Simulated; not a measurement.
# Co6S4Sn4, a composed functional: a self-consistent calculation at fixed positions

Program: an electronic-structure code (development build), plane waves with its own PAW datasets. The cell is a slab in vacuum. It was generated, and needn't be a real material.

## Input

Lengths are in Å, energies in eV and positions fractional. Keys for the starting density, mixing and convergence are left out.

```yaml
crystal:
  lattice:
    - [8.982182, 0.0, 0.0]
    - [1.509785, -4.967363, 0.0]
    - [0.0, 0.0, 15.104368]
  atoms:
    - { symbol: Co, position: [0.379424, 0.710993, 0.127707] }
    - { symbol: Co, position: [0.836007, 0.977331, 0.25344] }
    - { symbol: Co, position: [0.636617, 0.584664, 0.046434] }
    - { symbol: Co, position: [0.105836, 0.855926, 0.196451] }
    - { symbol: Co, position: [0.134927, 0.597956, 0.054289] }
    - { symbol: Co, position: [0.613971, 0.831056, 0.20229] }
    - { symbol: S, position: [0.513588, 0.950166, 0.067658] }
    - { symbol: S, position: [0.939224, 0.265914, 0.212879] }
    - { symbol: S, position: [0.795653, 0.161109, 0.020231] }
    - { symbol: S, position: [0.256572, 0.440195, 0.170632] }
    - { symbol: Sn, position: [0.868349, 0.729802, 0.117729] }
    - { symbol: Sn, position: [0.320699, 0.013424, 0.280064] }
    - { symbol: Sn, position: [0.150644, 0.073604, 0.050671] }
    - { symbol: Sn, position: [0.588817, 0.36493, 0.199717] }
kpoints:
  mp_grid: { grid: [2, 4, 1], shift: [0.5, 0.5, 0.0] }
magnetization:
  spin_polarized: false
scf:
  occupations: { method: fermi_dirac }
  lower_state_search: "off"
hamiltonian:
  pseudopotentials: { kind: paw }
  xc: { exchange: pbe, correlation: lyp }
basis:
  ecutwfc: 420
```

## Result

- Free energy: -58450.2650 eV per cell, -4175.0189 eV per atom (its zero depends on the PAW datasets)
- Energy extrapolated to zero smearing: -58450.0114 eV per cell
- Valence electrons: 182
- k-points at the start of the run: 4
- Spin: not polarised

Electrons near each atom are the smooth valence density's integral over a sphere (radii in Å: Co 1.39, S 1.32, Sn 1.40). The spheres may overlap, only waves up to 11 Å⁻¹ are summed, and the values aren't ionic charges.

| Atom | Electrons |
|---|---|
| Co 1 | 17.30 |
| Co 2 | 16.88 |
| Co 3 | 17.12 |
| Co 4 | 17.06 |
| Co 5 | 16.88 |
| Co 6 | 16.90 |
| S 7 | 5.81 |
| S 8 | 5.51 |
| S 9 | 5.26 |
| S 10 | 5.72 |
| Sn 11 | 12.49 |
| Sn 12 | 12.15 |
| Sn 13 | 12.29 |
| Sn 14 | 12.36 |

Long-wave Fourier components of the smooth valence density, as its integral over the cell times exp(-iG·r), in electrons:

| h k l | d, Å | Re | Im |
|---|---|---|---|
| 0 0 1 | 15.104 | 93.5 | -125 |
| 1 0 0 | 8.594 | -2.01 | 0.16 |
| 0 0 2 | 7.552 | -26.1 | -88.4 |
| 1 0 1 | 7.470 | 3.30 | 0.94 |
| 1 0 -1 | 7.470 | -1.43 | -7.09 |
| 1 0 2 | 5.673 | 1.62 | -6.18 |
| 1 0 -2 | 5.673 | 8.88 | -12.5 |
| 0 0 3 | 5.035 | -22.8 | -6.41 |
| 1 1 0 | 4.973 | 17.7 | -6.43 |
| 0 1 0 | 4.967 | 17.0 | 46.4 |
| 1 1 1 | 4.723 | 10.7 | -20.8 |
| 1 1 -1 | 4.723 | 8.64 | 5.34 |
| 0 1 1 | 4.719 | 19.4 | 5.86 |
| 0 1 -1 | 4.719 | -46.1 | 53.8 |

This state isn't known to be the ground state.
